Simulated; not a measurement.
# Cl4O4Sm4, PBE: a self-consistent calculation at fixed positions

Program: an electronic-structure code (development build), plane waves with its own PAW datasets. The cell is a known structure type with other elements put in, at an estimated volume. It was generated, and needn't be a real material.

## Input

Lengths are in Å, energies in eV and positions fractional. Keys for the starting density, mixing and convergence are left out.

```yaml
crystal:
  lattice:
    - [3.82236163, 0.0, 7.6582879]
    - [0.0, 3.82236163, 0.0]
    - [3.82236163, 0.0, -7.6582879]
  atoms:
    - { symbol: Cl, position: [0.0775, 0.0, 0.4225], spin: 0.0 }
    - { symbol: Cl, position: [0.5775, 0.0, 0.9225], spin: 0.0 }
    - { symbol: Cl, position: [0.1725, 0.5, 0.8275], spin: 0.0 }
    - { symbol: Cl, position: [0.6725, 0.5, 0.3275], spin: 0.0 }
    - { symbol: O, position: [0.0, 0.0, 0.0], spin: 0.0 }
    - { symbol: O, position: [0.5, 0.0, 0.5], spin: 0.0 }
    - { symbol: O, position: [0.25, 0.5, 0.25], spin: 0.0 }
    - { symbol: O, position: [0.75, 0.5, 0.75], spin: 0.0 }
    - { symbol: Sm, position: [0.3232, 0.0, 0.1768], spin: 5.0 }
    - { symbol: Sm, position: [0.8232, 0.0, 0.6768], spin: 5.0 }
    - { symbol: Sm, position: [0.4268, 0.5, 0.5732], spin: 5.0 }
    - { symbol: Sm, position: [0.9268, 0.5, 0.0732], spin: 5.0 }
kpoints:
  mp_grid: { grid: [3, 5, 3], shift: [0.5, 0.5, 0.5] }
magnetization:
  spin_polarized: true
scf:
  occupations: { method: fermi_dirac }
hamiltonian:
  pseudopotentials: { kind: paw }
  xc: pbe
basis:
  ecutwfc: 420
```

## Result

- Free energy: -39588.3594 eV per cell, -3299.0299 eV per atom (its zero depends on the PAW datasets)
- Energy extrapolated to zero smearing: -39588.0056 eV per cell
- Valence electrons: 116
- k-points at the start of the run: 23 (the crystal's symmetry wasn't imposed)
- Spin: collinear
- Total spin moment of the cell: about 20.0 μB

Electrons near each atom are the smooth valence density's integral over a sphere (radii in Å: Cl 1.28, O 0.95, Sm 1.40). The spheres may overlap, only waves up to 11 Å⁻¹ are summed, and the values aren't ionic charges. The spin moments are the program's own, from other spheres that don't overlap.

| Atom | Electrons | Spin moment, μB |
|---|---|---|
| Cl 1 | 6.22 | -0.03 |
| Cl 2 | 6.22 | -0.03 |
| Cl 3 | 6.22 | -0.03 |
| Cl 4 | 6.22 | -0.03 |
| O 5 | 5.79 | -0.12 |
| O 6 | 5.79 | -0.11 |
| O 7 | 5.79 | -0.12 |
| O 8 | 5.79 | -0.11 |
| Sm 9 | 13.88 | 4.90 |
| Sm 10 | 13.88 | 4.90 |
| Sm 11 | 13.88 | 4.90 |
| Sm 12 | 13.88 | 4.90 |

Long-wave Fourier components of the smooth valence density, as its integral over the cell times exp(-iG·r), in electrons:

| h k l | d, Å | Re | Im |
|---|---|---|---|
| 1 0 -1 | 7.658 | 43.2 | 0.00 |
| 2 0 -2 | 3.829 | 2.59 | 0.00 |
| 0 0 2 | 3.420 | 0.00 | -17.0 |
| 1 1 -1 | 3.420 | -0.02 | -17.0 |
| 1 -1 -1 | 3.420 | 0.02 | -17.0 |
| 2 0 0 | 3.420 | 0.00 | 17.0 |
| 1 0 -3 | 2.705 | 0.00 | 41.3 |
| 2 1 -2 | 2.705 | -0.01 | -41.3 |
| 2 -1 -2 | 2.705 | 0.01 | -41.3 |
| 3 0 -1 | 2.705 | 0.00 | 41.3 |
| 1 1 1 | 2.703 | -26.1 | 0.02 |
| 1 -1 1 | 2.703 | -26.1 | -0.02 |
| 3 0 -3 | 2.553 | -0.82 | 0.00 |
| 0 1 2 | 2.549 | 4.38 | 0.01 |

This state isn't known to be the ground state. An open f shell has many self-consistent states, and a run often ends in a higher one.
